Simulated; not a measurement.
# FeCrF5, r2SCAN +U: a self-consistent calculation at fixed positions

Program: an electronic-structure code (development build), plane waves with its own PAW datasets. The cell is a known structure type with other elements put in, then strained and with its atoms displaced. It was generated, and needn't be a real material.

## Input

Lengths are in Å, energies in eV and positions fractional. Keys for the starting density, mixing and convergence are left out.

```yaml
crystal:
  lattice:
    - [0.023251, 0.021804, 3.500501]
    - [3.69042, -2.991578, 1.755518]
    - [3.616821, 2.93128, -1.706963]
  atoms:
    - { symbol: Fe, position: [0.975935, 0.007674, 0.994117] }
    - { symbol: Cr, position: [0.985785, 0.496872, 0.490803] }
    - { symbol: F, position: [0.020747, 0.761978, 0.734012] }
    - { symbol: F, position: [0.015827, 0.248947, 0.256449] }
    - { symbol: F, position: [0.504609, 0.500449, 0.489564] }
    - { symbol: F, position: [0.650468, 0.824409, 0.177455] }
    - { symbol: F, position: [0.280552, 0.231467, 0.757293] }
kpoints:
  mp_grid: { grid: [6, 4, 4], shift: [0.0, 0.5, 0.5] }
magnetization:
  spin_polarized: false
scf:
  occupations: { method: fermi_dirac }
  lower_state_search: "off"
hamiltonian:
  pseudopotentials: { kind: paw }
  xc: r2scan
  hubbard:
    projectors: all-electron-ortho-atomic
    sites:
      - { species: Cr, l: d, u: 7.65, j: 0.46 }
      - { species: Fe, l: d, u: 7.13, j: 0.46 }
basis:
  ecutwfc: 500
```

## Result

- Free energy: -11907.9615 eV per cell, -1701.1374 eV per atom (its zero depends on the PAW datasets)
- Energy extrapolated to zero smearing: -11907.9436 eV per cell
- Valence electrons: 65
- k-points at the start of the run: 48
- Spin: not polarised

Electrons near each atom are the smooth valence density's integral over a sphere (radii in Å: Fe 1.40, Cr 1.40, F 0.96). The spheres may overlap, only waves up to 11 Å⁻¹ are summed, and the values aren't ionic charges.

| Atom | Electrons |
|---|---|
| Fe 1 | 15.82 |
| Cr 2 | 16.74 |
| F 3 | 6.85 |
| F 4 | 6.90 |
| F 5 | 6.95 |
| F 6 | 6.82 |
| F 7 | 6.98 |

Eigenvalues of the Hubbard occupation matrices (for one spin):

- Fe 1 3d: 0.06 0.11 1.00 1.00 1.00
- Cr 2 3d: 0.11 0.18 0.22 0.61 0.98

Long-wave Fourier components of the smooth valence density, as its integral over the cell times exp(-iG·r), in electrons:

| h k l | d, Å | Re | Im |
|---|---|---|---|
| 0 1 0 | 4.649 | -0.12 | -1.44 |
| 0 0 1 | 4.573 | -2.02 | 0.02 |
| 0 1 1 | 3.653 | 28.3 | 1.43 |
| 1 1 0 | 3.173 | -2.80 | -0.56 |
| 1 0 -1 | 3.140 | -4.44 | 0.50 |
| 1 0 0 | 3.033 | 21.6 | 0.51 |
| 1 1 -1 | 2.999 | 24.4 | 0.04 |
| 0 1 -1 | 2.972 | 28.1 | 1.13 |
| 1 2 0 | 2.341 | 1.90 | 3.63 |
| 1 1 1 | 2.337 | -0.07 | 2.76 |
| 1 -1 -1 | 2.330 | -0.65 | 2.35 |
| 0 2 0 | 2.325 | 5.40 | 2.69 |
| 1 0 -2 | 2.296 | 2.84 | 3.05 |
| 0 0 2 | 2.287 | 5.13 | -1.59 |

A later search on this cell and these settings reached a state 2.2 meV per atom lower, so the state above isn't the ground state.
